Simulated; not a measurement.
# Nd2S2Sm2, a composed functional: a self-consistent calculation at fixed positions

Program: an electronic-structure code (development build), plane waves with its own PAW datasets. The cell is a known structure type with other elements put in, at an estimated volume. It was generated, and needn't be a real material.

## Input

Lengths are in Å, energies in eV and positions fractional. Keys for the starting density, mixing and convergence are left out.

```yaml
crystal:
  lattice:
    - [4.343393, 0.0, 0.0]
    - [-2.171696, 3.761493, 0.0]
    - [0.0, -2.507659, 10.424784]
  atoms:
    - { symbol: Nd, position: [0.1159, 0.2318, 0.3477] }
    - { symbol: Nd, position: [0.8841, 0.7682, 0.6523] }
    - { symbol: S, position: [0.3017, 0.6034, 0.9051] }
    - { symbol: S, position: [0.6983, 0.3966, 0.0949] }
    - { symbol: Sm, position: [0.3885, 0.777, 0.1655] }
    - { symbol: Sm, position: [0.6115, 0.223, 0.8345] }
kpoints:
  mp_grid: { grid: [5, 5, 2], shift: [0.0, 0.5, 0.5] }
magnetization:
  spin_polarized: false
scf:
  occupations: { method: gaussian, width: 0.0334 }
hamiltonian:
  pseudopotentials: { kind: paw }
  xc: { exchange: r2scan, correlation: pbesol }
basis:
  ecutwfc: 500
```

## Result

- Free energy: -33055.1391 eV per cell, -5509.1899 eV per atom (its zero depends on the PAW datasets)
- Energy extrapolated to zero smearing: -33055.1338 eV per cell
- Valence electrons: 72
- k-points at the start of the run: 25 (the crystal's symmetry wasn't imposed)
- Spin: not polarised

Electrons near each atom are the smooth valence density's integral over a sphere (radii in Å: Nd 1.40, S 1.32, Sm 1.40). The spheres may overlap, only waves up to 11 Å⁻¹ are summed, and the values aren't ionic charges.

| Atom | Electrons |
|---|---|
| Nd 1 | 11.58 |
| Nd 2 | 11.58 |
| S 3 | 5.59 |
| S 4 | 5.59 |
| Sm 5 | 14.01 |
| Sm 6 | 14.01 |

Long-wave Fourier components of the smooth valence density, as its integral over the cell times exp(-iG·r), in electrons:

| h k l | d, Å | Re | Im |
|---|---|---|---|
| 0 0 1 | 10.425 | 9.54 | 0.00 |
| 0 0 2 | 5.212 | -15.8 | 0.00 |
| 0 1 -1 | 3.735 | -6.07 | 0.00 |
| 1 0 0 | 3.735 | -6.07 | 0.02 |
| 1 -1 0 | 3.735 | -6.07 | 0.02 |
| 0 1 0 | 3.657 | -0.26 | 0.00 |
| 1 0 -1 | 3.657 | -0.26 | 0.01 |
| 1 -1 1 | 3.657 | -0.26 | 0.01 |
| 0 0 3 | 3.475 | -6.37 | 0.00 |
| 0 1 -2 | 3.390 | -31.1 | 0.00 |
| 1 0 1 | 3.390 | -31.1 | -0.03 |
| 1 -1 -1 | 3.390 | -31.1 | -0.03 |
| 0 1 1 | 3.224 | -1.14 | 0.00 |
| 1 0 -2 | 3.224 | -1.15 | -0.01 |

This state isn't known to be the ground state.
